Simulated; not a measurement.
# Eu2Si4, PBE +U: a self-consistent calculation at fixed positions

Program: an electronic-structure code (development build), plane waves with its own PAW datasets. The cell matches entry 1527357 of the Crystallography Open Database, at 1.039 times its volume per atom.

## Input

Lengths are in Å, energies in eV and positions fractional. Keys for the starting density, mixing and convergence are left out.

```yaml
crystal:
  lattice:
    - [-2.1796711, 2.1796711, 6.91275802]
    - [2.1796711, -2.1796711, 6.91275802]
    - [2.1796711, 2.1796711, -6.91275802]
  atoms:
    - { symbol: Eu, position: [0.0, 0.0, 0.0] }
    - { symbol: Eu, position: [0.75, 0.25, 0.5] }
    - { symbol: Si, position: [0.414, 0.414, 0.0] }
    - { symbol: Si, position: [0.164, 0.664, 0.5] }
    - { symbol: Si, position: [0.336, 0.836, 0.5] }
    - { symbol: Si, position: [0.586, 0.586, 0.0] }
kpoints:
  mp_grid: { grid: [4, 4, 6], shift: [0.0, 0.0, 0.0] }
magnetization:
  spin_polarized: true
scf:
  occupations: { method: fermi_dirac }
hamiltonian:
  pseudopotentials: { kind: paw }
  xc: pbe
  hubbard:
    projectors: all-electron-ortho-atomic
    sites: [{ species: Eu, l: f, u_eff: 4.28 }]
basis:
  ecutwfc: 420
```

## Result

- Free energy: -20078.5707 eV per cell, -3346.4285 eV per atom (its zero depends on the PAW datasets)
- Energy extrapolated to zero smearing: -20078.5420 eV per cell
- Valence electrons: 50
- k-points at the start of the run: 52 (the crystal's symmetry wasn't imposed)
- Spin: collinear
- Total spin moment of the cell: about 0.0 μB

Electrons near each atom are the smooth valence density's integral over a sphere (radii in Å: Eu 1.40, Si 1.40). The spheres may overlap, only waves up to 11 Å⁻¹ are summed, and the values aren't ionic charges. The spin moments are the program's own, from other spheres that don't overlap.

| Atom | Electrons | Spin moment, μB |
|---|---|---|
| Eu 1 | 14.88 | 6.85 |
| Eu 2 | 14.88 | -6.85 |
| Si 3 | 3.42 | -0.01 |
| Si 4 | 3.42 | 0.01 |
| Si 5 | 3.42 | 0.01 |
| Si 6 | 3.42 | -0.01 |

Long-wave Fourier components of the smooth valence density, as its integral over the cell times exp(-iG·r), in electrons:

| h k l | d, Å | Re | Im |
|---|---|---|---|
| 0 1 0 | 4.158 | 8.76 | -8.76 |
| 0 1 -1 | 4.158 | 8.76 | 8.76 |
| 1 0 0 | 4.158 | 8.76 | 8.76 |
| 1 0 -1 | 4.158 | 8.76 | -8.76 |
| 2 2 -2 | 3.456 | 18.4 | 0.00 |
| 1 2 -2 | 3.167 | 10.3 | -10.3 |
| 1 2 -1 | 3.167 | 10.3 | 10.3 |
| 2 1 -1 | 3.167 | 10.3 | -10.3 |
| 2 1 -2 | 3.167 | 10.3 | 10.3 |
| 0 2 -1 | 2.815 | 20.0 | 0.00 |
| 1 1 0 | 2.815 | 20.0 | 0.00 |
| 1 1 -2 | 2.815 | 20.0 | 0.00 |
| 2 0 -1 | 2.815 | 20.0 | 0.00 |
| 2 3 -3 | 2.335 | 8.15 | 8.15 |

This state isn't known to be the ground state.
